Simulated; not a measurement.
# AgN2Mn6Ga, a composed functional: a self-consistent calculation at fixed positions

Program: an electronic-structure code (development build), plane waves with its own PAW datasets. The cell is a stack of two films. It was generated, and needn't be a real material.

## Input

Lengths are in Å, energies in eV and positions fractional. Keys for the starting density, mixing and convergence are left out.

```yaml
crystal:
  lattice:
    - [3.994642, 0.023391, 0.019978]
    - [-0.023391, -4.029015, -0.003038]
    - [0.045843, 0.006971, 9.197618]
  atoms:
    - { symbol: Ag, position: [0.799114, 0.27027, 0.317467] }
    - { symbol: "N", position: [0.30169, 0.71078, 0.167037] }
    - { symbol: Mn, position: [0.251467, 0.738282, 0.357974], spin: 4.5 }
    - { symbol: Mn, position: [0.29467, 0.299319, 0.10313], spin: 4.5 }
    - { symbol: Mn, position: [0.808704, 0.753784, 0.093036], spin: 4.5 }
    - { symbol: Ga, position: [0.066497, 0.165769, 0.5839] }
    - { symbol: Mn, position: [0.598707, 0.716397, 0.618233], spin: 4.5 }
    - { symbol: Mn, position: [0.531585, 0.238002, 0.828059], spin: 4.5 }
    - { symbol: Mn, position: [0.082729, 0.773262, 0.826851], spin: 4.5 }
    - { symbol: "N", position: [0.552281, 0.708735, 0.854837] }
kpoints:
  mp_grid: { grid: [5, 5, 2], shift: [0.5, 0.0, 0.0] }
magnetization:
  spin_polarized: true
scf:
  occupations: { method: fermi_dirac, width: 0.033 }
hamiltonian:
  pseudopotentials: { kind: paw }
  xc: { exchange: r2scan, correlation: pbe }
basis:
  ecutwfc: 500
```

## Result

- Free energy: -35584.6227 eV per cell, -3558.4623 eV per atom (its zero depends on the PAW datasets)
- Energy extrapolated to zero smearing: -35584.6153 eV per cell
- Valence electrons: 132
- k-points at the start of the run: 26
- Spin: collinear
- Total spin moment of the cell: about 0.1 μB

Electrons near each atom are the smooth valence density's integral over a sphere (radii in Å: Ag 1.40, N 1.02, Mn 1.40, Ga 1.40). The spheres may overlap, only waves up to 11 Å⁻¹ are summed, and the values aren't ionic charges. The spin moments are the program's own, from other spheres that don't overlap.

| Atom | Electrons | Spin moment, μB |
|---|---|---|
| Ag 1 | 18.16 | 0.03 |
| N 2 | 5.18 | -0.03 |
| Mn 3 | 14.60 | 3.13 |
| Mn 4 | 14.69 | 3.08 |
| Mn 5 | 14.28 | -3.55 |
| Ga 6 | 12.01 | 0.08 |
| Mn 7 | 14.14 | -3.65 |
| Mn 8 | 14.53 | -3.26 |
| Mn 9 | 14.54 | 3.29 |
| N 10 | 5.02 | 0.05 |

Long-wave Fourier components of the smooth valence density, as its integral over the cell times exp(-iG·r), in electrons:

| h k l | d, Å | Re | Im |
|---|---|---|---|
| 0 0 1 | 9.197 | 4.34 | -3.33 |
| 0 0 2 | 4.599 | -15.6 | -0.40 |
| 0 1 0 | 4.029 | -2.77 | 8.02 |
| 1 0 0 | 3.994 | -1.21 | -1.47 |
| 0 1 -1 | 3.692 | 3.33 | -4.80 |
| 0 1 1 | 3.688 | -11.0 | 10.3 |
| 1 0 1 | 3.677 | -6.19 | -11.2 |
| 1 0 -1 | 3.650 | -4.57 | 6.57 |
| 0 0 3 | 3.066 | -5.10 | -4.35 |
| 0 1 -2 | 3.033 | -0.60 | 1.09 |
| 1 0 2 | 3.031 | 5.30 | -2.82 |
| 0 1 2 | 3.028 | 4.39 | 2.69 |
| 1 0 -2 | 3.001 | 1.56 | -2.86 |
| 1 -1 0 | 2.853 | 4.73 | -2.58 |

This state isn't known to be the ground state.
